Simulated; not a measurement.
# Mn2N2, PBE +U: a self-consistent calculation at fixed positions

Program: an electronic-structure code (development build), plane waves with its own PAW datasets. The cell is a known structure type with other elements put in, at an estimated volume. It was generated, and needn't be a real material.

## Input

Lengths are in Å, energies in eV and positions fractional. Keys for the starting density, mixing and convergence are left out.

```yaml
crystal:
  lattice:
    - [4.31048536, 2.15524268, 2.15524268]
    - [2.15524268, 4.31048536, 2.15524268]
    - [2.15524268, 2.15524268, 4.31048536]
  atoms:
    - { symbol: Mn, position: [0.0, 0.0, 0.0], spin: 4.0 }
    - { symbol: Mn, position: [0.5, 0.5, 0.5], spin: 4.0 }
    - { symbol: "N", position: [0.25, 0.25, 0.25] }
    - { symbol: "N", position: [0.75, 0.75, 0.75] }
kpoints:
  mp_grid: { grid: [7, 7, 7], shift: [0.5, 0.5, 0.5] }
magnetization:
  spin_polarized: true
scf:
  occupations: { method: gaussian, width: 0.044 }
hamiltonian:
  pseudopotentials: { kind: paw }
  xc: pbe
  hubbard:
    projectors: all-electron-ortho-atomic
    sites: [{ species: Mn, l: d, u_eff: 6.58 }]
basis:
  ecutwfc: 420
```

## Result

- Free energy: -8560.9281 eV per cell, -2140.2320 eV per atom (its zero depends on the PAW datasets)
- Energy extrapolated to zero smearing: -8560.9275 eV per cell
- Valence electrons: 40
- k-points at the start of the run: 44
- Spin: collinear
- Total spin moment of the cell: about 8.0 μB

Electrons near each atom are the smooth valence density's integral over a sphere (radii in Å: Mn 1.40, N 1.02). The spheres may overlap, only waves up to 11 Å⁻¹ are summed, and the values aren't ionic charges. The spin moments are the program's own, from other spheres that don't overlap.

| Atom | Electrons | Spin moment, μB |
|---|---|---|
| Mn 1 | 14.56 | 3.95 |
| Mn 2 | 14.56 | 3.95 |
| N 3 | 4.89 | -0.41 |
| N 4 | 4.89 | -0.41 |

Long-wave Fourier components of the smooth valence density, as its integral over the cell times exp(-iG·r), in electrons:

| h k l | d, Å | Re | Im |
|---|---|---|---|
| 0 1 1 | 2.489 | 12.5 | 0.00 |
| 1 1 0 | 2.489 | 12.5 | 0.00 |
| 1 0 1 | 2.489 | 12.5 | 0.00 |
| 2 2 2 | 2.489 | 12.5 | 0.00 |
| 1 2 1 | 2.155 | 20.9 | 0.00 |
| 1 1 2 | 2.155 | 20.9 | 0.00 |
| 2 1 1 | 2.155 | 20.9 | 0.00 |
| 1 0 -1 | 1.524 | 12.9 | 0.00 |
| 1 -1 0 | 1.524 | 12.9 | 0.00 |
| 2 3 3 | 1.524 | 12.9 | 0.00 |
| 3 2 3 | 1.524 | 12.9 | 0.00 |
| 3 3 2 | 1.524 | 12.9 | 0.00 |
| 0 1 -1 | 1.524 | 12.9 | 0.00 |
| 0 0 2 | 1.300 | 6.94 | 0.00 |

This state isn't known to be the ground state.
